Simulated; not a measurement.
# ScSi2, PBE: a self-consistent calculation at fixed positions

Program: an electronic-structure code (development build), plane waves with its own PAW datasets. The cell is strained, with displaced atoms. It was generated, and needn't be a real material.

## Input

Lengths are in Å, energies in eV and positions fractional. Keys for the starting density, mixing and convergence are left out.

```yaml
crystal:
  lattice:
    - [1.819656, 3.19516, -0.084727]
    - [-1.855207, 3.215685, -0.061175]
    - [-0.024904, -0.08907, 3.891562]
  atoms:
    - { symbol: Sc, position: [0.002886, 0.997733, 0.004052] }
    - { symbol: Si, position: [0.327785, 0.337411, 0.507315] }
    - { symbol: Si, position: [0.669344, 0.682117, 0.523589] }
kpoints:
  mp_grid: { grid: [6, 6, 5], shift: [0.5, 0.5, 0.0] }
magnetization:
  spin_polarized: false
scf:
  occupations: { method: fermi_dirac }
  lower_state_search: "off"
hamiltonian:
  pseudopotentials: { kind: paw }
  xc: pbe
basis:
  ecutwfc: 420
```

## Result

- Free energy: -3407.7685 eV per cell, -1135.9228 eV per atom (its zero depends on the PAW datasets)
- Energy extrapolated to zero smearing: -3407.7373 eV per cell
- Valence electrons: 19
- k-points at the start of the run: 90
- Spin: not polarised

Electrons near each atom are the smooth valence density's integral over a sphere (radii in Å: Sc 1.40, Si 1.40). The spheres may overlap, only waves up to 11 Å⁻¹ are summed, and the values aren't ionic charges.

| Atom | Electrons |
|---|---|
| Sc 1 | 9.70 |
| Si 2 | 4.21 |
| Si 3 | 4.21 |

Long-wave Fourier components of the smooth valence density, as its integral over the cell times exp(-iG·r), in electrons:

| h k l | d, Å | Re | Im |
|---|---|---|---|
| 0 0 1 | 3.888 | 3.83 | 0.19 |
| 0 1 0 | 3.203 | 5.47 | 0.18 |
| 1 1 0 | 3.203 | 5.21 | 0.06 |
| 1 0 0 | 3.171 | 5.41 | -0.13 |
| 1 1 -1 | 2.530 | 6.05 | 0.14 |
| 1 0 -1 | 2.500 | 5.92 | 0.10 |
| 0 1 -1 | 2.486 | 5.85 | 0.23 |
| 0 1 1 | 2.459 | 5.64 | -0.12 |
| 1 1 1 | 2.418 | 5.68 | -0.23 |
| 1 0 1 | 2.418 | 5.49 | -0.26 |
| 0 0 2 | 1.944 | 3.94 | -0.22 |
| 1 2 0 | 1.855 | 3.48 | 0.06 |
| 1 -1 0 | 1.837 | 3.35 | -0.13 |
| 2 1 0 | 1.837 | 3.37 | -0.07 |

This state isn't known to be the ground state.
